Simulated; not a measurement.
# Y2Cu3, r2SCAN: a self-consistent calculation at fixed positions

Program: an electronic-structure code (development build), plane waves with its own PAW datasets. The system is an isolated atom, molecule or cluster in a periodic box.

## Input

Lengths are in Å, energies in eV and positions fractional. Keys for the starting density, mixing and convergence are left out.

```yaml
crystal:
  lattice:
    - [13.833797, 0.0, 0.0]
    - [0.0, 12.415154, 0.0]
    - [0.0, 0.0, 15.549657]
  atoms:
    - { symbol: "Y", position: [0.505134662, 0.410628525, 0.493314753] }
    - { symbol: Cu, position: [0.36851896, 0.589371475, 0.500982692], spin: 1 }
    - { symbol: "Y", position: [0.449054465, 0.572872414, 0.672146066] }
    - { symbol: Cu, position: [0.575086713, 0.478063716, 0.327853934], spin: 1 }
    - { symbol: Cu, position: [0.63148104, 0.543887908, 0.587717438], spin: 1 }
kpoints:
  mp_grid: { grid: [1, 1, 1], shift: [0.0, 0.0, 0.0] }
magnetization:
  spin_polarized: true
scf:
  occupations: { method: gaussian, width: 0.0652 }
hamiltonian:
  pseudopotentials: { kind: paw }
  xc: r2scan
total_charge: 1
basis:
  ecutwfc: 500
```

## Result

- Free energy: -27599.0605 eV per cell, -5519.8121 eV per atom (its zero depends on the PAW datasets)
- Energy extrapolated to zero smearing: -27599.0605 eV per cell
- Valence electrons: 78
- k-points at the start of the run: 1
- Spin: collinear
- Total spin moment of the cell: about -2.0 μB

Electrons near each atom are the smooth valence density's integral over a sphere (radii in Å: Y 1.40, Cu 1.40). The spheres may overlap, only waves up to 11 Å⁻¹ are summed, and the values aren't ionic charges. The spin moments are the program's own, from other spheres that don't overlap.

| Atom | Electrons | Spin moment, μB |
|---|---|---|
| Y 1 | 8.67 | -0.19 |
| Cu 2 | 18.14 | -0.03 |
| Y 3 | 8.72 | -0.44 |
| Cu 4 | 18.07 | -0.02 |
| Cu 5 | 18.17 | -0.04 |

Long-wave Fourier components of the smooth valence density, as its integral over the cell times exp(-iG·r), in electrons:

| h k l | d, Å | Re | Im |
|---|---|---|---|
| 0 0 1 | 15.550 | -58.7 | 1.87 |
| 1 0 0 | 13.834 | -61.8 | 5.73 |
| 0 1 0 | 12.415 | -69.9 | 11.5 |
| 1 0 1 | 10.336 | 48.4 | -0.69 |
| 1 0 -1 | 10.336 | 42.2 | -1.01 |
| 0 1 1 | 9.702 | 43.1 | -10.6 |
| 0 1 -1 | 9.702 | 60.7 | -9.38 |
| 1 1 0 | 9.240 | 61.4 | -14.2 |
| 1 -1 0 | 9.240 | 49.2 | -0.58 |
| 1 1 1 | 7.943 | -40.9 | 5.04 |
| 1 1 -1 | 7.943 | -49.8 | 11.0 |
| 1 -1 1 | 7.943 | -44.9 | -2.44 |
| 1 -1 -1 | 7.943 | -24.5 | -3.60 |
| 0 0 2 | 7.775 | 20.4 | -8.44 |

This state isn't known to be the ground state.
